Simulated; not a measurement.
# C3O2AsNH10, a composed functional: a self-consistent calculation at fixed positions

Program: an electronic-structure code (development build), plane waves with its own PAW datasets. The system is an isolated atom, molecule or cluster in a periodic box.

## Input

Lengths are in Å, energies in eV and positions fractional. Keys for the starting density, mixing and convergence are left out.

```yaml
crystal:
  lattice:
    - [18.249417, 0.0, 0.0]
    - [0.0, 16.891336, 0.0]
    - [0.0, 0.0, 16.009055]
  atoms:
    - { symbol: C, position: [0.545949718, 0.543101323, 0.53967154] }
    - { symbol: O, position: [0.526819651, 0.460865448, 0.534717277] }
    - { symbol: As, position: [0.446603984, 0.448159239, 0.468436259] }
    - { symbol: O, position: [0.562777905, 0.564902022, 0.452226364] }
    - { symbol: C, position: [0.628186862, 0.537919923, 0.430365321] }
    - { symbol: C, position: [0.488592176, 0.591938223, 0.582137623] }
    - { symbol: "N", position: [0.374762677, 0.472963591, 0.551583211] }
    - { symbol: H, position: [0.599696375, 0.548584638, 0.579665426] }
    - { symbol: H, position: [0.444943558, 0.351480218, 0.480523402] }
    - { symbol: H, position: [0.639006954, 0.549743188, 0.370850766] }
    - { symbol: H, position: [0.674676164, 0.549716664, 0.468197311] }
    - { symbol: H, position: [0.612289414, 0.468500093, 0.428284391] }
    - { symbol: H, position: [0.450171322, 0.605980394, 0.531667073] }
    - { symbol: H, position: [0.513811598, 0.648519782, 0.616576589] }
    - { symbol: H, position: [0.462752105, 0.558575193, 0.629149234] }
    - { symbol: H, position: [0.358120212, 0.520661677, 0.534852895] }
    - { symbol: H, position: [0.325323836, 0.432060363, 0.53509046] }
kpoints:
  mp_grid: { grid: [1, 1, 1], shift: [0.0, 0.0, 0.0] }
magnetization:
  spin_polarized: false
scf:
  occupations: { method: fermi_dirac }
  lower_state_search: "off"
hamiltonian:
  pseudopotentials: { kind: paw }
  xc: { exchange: { rpw86: 0.78, rpbe: 0.22 }, correlation: pbe }
basis:
  ecutwfc: 420
```

## Result

- Free energy: -7335.5399 eV per cell, -431.5023 eV per atom (its zero depends on the PAW datasets)
- Energy extrapolated to zero smearing: -7335.5399 eV per cell
- Valence electrons: 54
- k-points at the start of the run: 1
- Spin: not polarised

Electrons near each atom are the smooth valence density's integral over a sphere (radii in Å: C 1.06, O 0.95, As 1.40, N 1.02, H 0.66). The spheres may overlap, only waves up to 11 Å⁻¹ are summed, and the values aren't ionic charges.

| Atom | Electrons |
|---|---|
| C 1 | 4.74 |
| O 2 | 5.85 |
| As 3 | 14.55 |
| O 4 | 6.03 |
| C 5 | 5.08 |
| C 6 | 4.63 |
| N 7 | 5.27 |
| H 8 | 0.81 |
| H 9 | 0.65 |
| H 10 | 1.02 |
| H 11 | 0.92 |
| H 12 | 0.77 |
| H 13 | 0.87 |
| H 14 | 0.76 |
| H 15 | 0.92 |
| H 16 | 1.23 |
| H 17 | 0.74 |

Long-wave Fourier components of the smooth valence density, as its integral over the cell times exp(-iG·r), in electrons:

| h k l | d, Å | Re | Im |
|---|---|---|---|
| 1 0 0 | 18.249 | -46.8 | -0.93 |
| 0 1 0 | 16.891 | -49.4 | 0.80 |
| 0 0 1 | 16.009 | -50.0 | 0.47 |
| 1 1 0 | 12.396 | 38.3 | 0.08 |
| 1 -1 0 | 12.396 | 47.1 | 1.49 |
| 1 0 1 | 12.035 | 46.3 | 0.40 |
| 1 0 -1 | 12.035 | 40.5 | 2.15 |
| 0 1 1 | 11.620 | 44.5 | -0.17 |
| 0 1 -1 | 11.620 | 47.2 | 0.06 |
| 1 1 1 | 9.801 | -36.7 | 0.22 |
| 1 1 -1 | 9.801 | -34.4 | -2.37 |
| 1 -1 1 | 9.801 | -48.1 | -1.44 |
| 1 -1 -1 | 9.801 | -39.4 | -0.81 |
| 2 0 0 | 9.125 | 29.8 | 1.87 |

This state isn't known to be the ground state.
